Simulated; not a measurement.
# LaB3Ir, HSE06: a self-consistent calculation at fixed positions

Program: an electronic-structure code (development build), plane waves with its own PAW datasets. The cell is a known structure type with other elements put in, at an estimated volume. It was generated, and needn't be a real material.

## Input

Lengths are in Å, energies in eV and positions fractional. Keys for the starting density, mixing and convergence are left out.

```yaml
crystal:
  lattice:
    - [0.0, 3.832888, 0.0]
    - [3.832888, 0.0, 0.0]
    - [1.916444, 1.916444, -4.40361]
  atoms:
    - { symbol: La, position: [0.0, 0.0, 0.0] }
    - { symbol: B, position: [0.7615, 0.2615, 0.477] }
    - { symbol: B, position: [0.2615, 0.7615, 0.477] }
    - { symbol: Ir, position: [0.6553, 0.6553, 0.6894] }
    - { symbol: B, position: [0.4112, 0.4112, 0.1776] }
kpoints:
  mp_grid: { grid: [3, 3, 3], shift: [0, 0, 0] }
magnetization:
  spin_polarized: false
scf:
  occupations: { method: fermi_dirac, width: 0.0804 }
hamiltonian:
  pseudopotentials: { kind: paw }
  xc: hse06
basis:
  ecutwfc: 420
```

## Result

The hybrid ran on the mesh above. Its free energy and density were then corrected to a 5×5×4 mesh, by adding the change that a PBE run showed between the two meshes.

- Free energy: -18659.2173 eV per cell, -3731.8435 eV per atom (its zero depends on the PAW datasets)
- Valence electrons: 37
- k-points at the start of the run: 6
- Spin: not polarised

Electrons near each atom are the smooth valence density's integral over a sphere (radii in Å: La 1.40, B 1.15, Ir 1.40). The spheres may overlap, only waves up to 11 Å⁻¹ are summed, and the values aren't ionic charges.

| Atom | Electrons |
|---|---|
| La 1 | 8.42 |
| B 2 | 2.77 |
| B 3 | 2.77 |
| Ir 4 | 16.61 |
| B 5 | 2.64 |

Long-wave Fourier components of the smooth valence density, as its integral over the cell times exp(-iG·r), in electrons:

| h k l | d, Å | Re | Im |
|---|---|---|---|
| 0 0 1 | 4.404 | -1.32 | 9.70 |
| 0 1 0 | 3.514 | -2.68 | 8.62 |
| 0 1 1 | 3.514 | -2.68 | -8.62 |
| 1 0 0 | 3.514 | -2.68 | 8.62 |
| 1 0 1 | 3.514 | -2.68 | -8.62 |
| 1 1 1 | 2.710 | 11.0 | 0.00 |
| 1 -1 0 | 2.710 | 11.0 | 0.00 |
| 0 1 2 | 2.331 | 9.48 | -0.73 |
| 0 1 -1 | 2.331 | 9.48 | 0.72 |
| 1 0 2 | 2.331 | 9.48 | -0.73 |
| 1 0 -1 | 2.331 | 9.48 | 0.72 |
| 1 1 0 | 2.308 | 1.37 | -6.21 |
| 1 1 2 | 2.308 | 1.37 | 6.21 |
| 1 -1 1 | 2.308 | 1.37 | 6.21 |

This state isn't known to be the ground state.
